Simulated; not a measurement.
# Cr4S8Cd2Se, RPBE: a self-consistent calculation at fixed positions

Program: an electronic-structure code (development build), plane waves with its own PAW datasets. The cell is a crystal's, with a point defect. It was generated, and needn't be a real material.

## Input

Lengths are in Å, energies in eV and positions fractional. Keys for the starting density, mixing and convergence are left out.

```yaml
crystal:
  lattice:
    - [-0.058463, 5.336667, 5.434371]
    - [5.173494, 0.102017, 5.27389]
    - [5.209758, 5.21245, 0.065754]
  atoms:
    - { symbol: Cr, position: [0.634484, 0.604098, 0.647225] }
    - { symbol: Cr, position: [0.133869, 0.614194, 0.638497] }
    - { symbol: Cr, position: [0.625858, 0.631002, 0.111825] }
    - { symbol: Cr, position: [0.615795, 0.12258, 0.618134] }
    - { symbol: S, position: [0.389537, 0.394495, 0.385397] }
    - { symbol: S, position: [0.40783, 0.872589, 0.856623] }
    - { symbol: S, position: [0.38352, 0.392202, 0.838408] }
    - { symbol: S, position: [0.874873, 0.41809, 0.859002] }
    - { symbol: S, position: [0.829468, 0.381098, 0.401714] }
    - { symbol: S, position: [0.85197, 0.867387, 0.853348] }
    - { symbol: S, position: [0.379718, 0.826634, 0.386968] }
    - { symbol: S, position: [0.876293, 0.858021, 0.396821] }
    - { symbol: Cd, position: [0.003482, 0.007952, 0.988026] }
    - { symbol: Cd, position: [0.266792, 0.249048, 0.232706] }
    - { symbol: Se, position: [0.442545, 0.004684, 0.008189] }
kpoints:
  mp_grid: { grid: [3, 3, 3], shift: [0.5, 0.0, 0.0] }
magnetization:
  spin_polarized: false
scf:
  occupations: { method: fermi_dirac, width: 0.0188 }
  lower_state_search: "off"
hamiltonian:
  pseudopotentials: { kind: paw }
  xc: rpbe
basis:
  ecutwfc: 420
```

## Result

- Free energy: -42771.1559 eV per cell, -2851.4104 eV per atom (its zero depends on the PAW datasets)
- Energy extrapolated to zero smearing: -42771.1315 eV per cell
- Valence electrons: 160
- k-points at the start of the run: 14
- Spin: not polarised

Electrons near each atom are the smooth valence density's integral over a sphere (radii in Å: Cr 1.40, S 1.32, Cd 1.40, Se 1.40). The spheres may overlap, only waves up to 11 Å⁻¹ are summed, and the values aren't ionic charges.

| Atom | Electrons |
|---|---|
| Cr 1 | 13.13 |
| Cr 2 | 13.26 |
| Cr 3 | 13.53 |
| Cr 4 | 13.45 |
| S 5 | 5.36 |
| S 6 | 5.82 |
| S 7 | 5.56 |
| S 8 | 5.44 |
| S 9 | 5.28 |
| S 10 | 5.42 |
| S 11 | 5.48 |
| S 12 | 5.30 |
| Cd 13 | 18.82 |
| Cd 14 | 18.91 |
| Se 15 | 16.07 |

Long-wave Fourier components of the smooth valence density, as its integral over the cell times exp(-iG·r), in electrons:

| h k l | d, Å | Re | Im |
|---|---|---|---|
| 1 0 0 | 6.198 | -18.3 | -3.15 |
| 1 1 1 | 6.107 | -16.5 | -9.33 |
| 0 0 1 | 6.007 | 15.0 | 6.08 |
| 0 1 0 | 5.953 | 9.78 | 0.54 |
| 1 1 0 | 5.317 | -13.0 | -3.65 |
| 0 1 1 | 5.220 | 13.3 | -2.72 |
| 1 0 1 | 5.220 | -13.8 | -3.24 |
| 2 1 1 | 3.807 | 41.3 | 9.80 |
| 1 0 -1 | 3.759 | 19.6 | -8.15 |
| 1 -1 0 | 3.698 | 19.4 | -6.58 |
| 1 2 1 | 3.692 | 19.7 | -5.73 |
| 1 1 2 | 3.684 | 18.9 | 0.29 |
| 0 1 -1 | 3.648 | 42.0 | 2.71 |
| 2 1 0 | 3.251 | 39.8 | 31.2 |

This state isn't known to be the ground state.
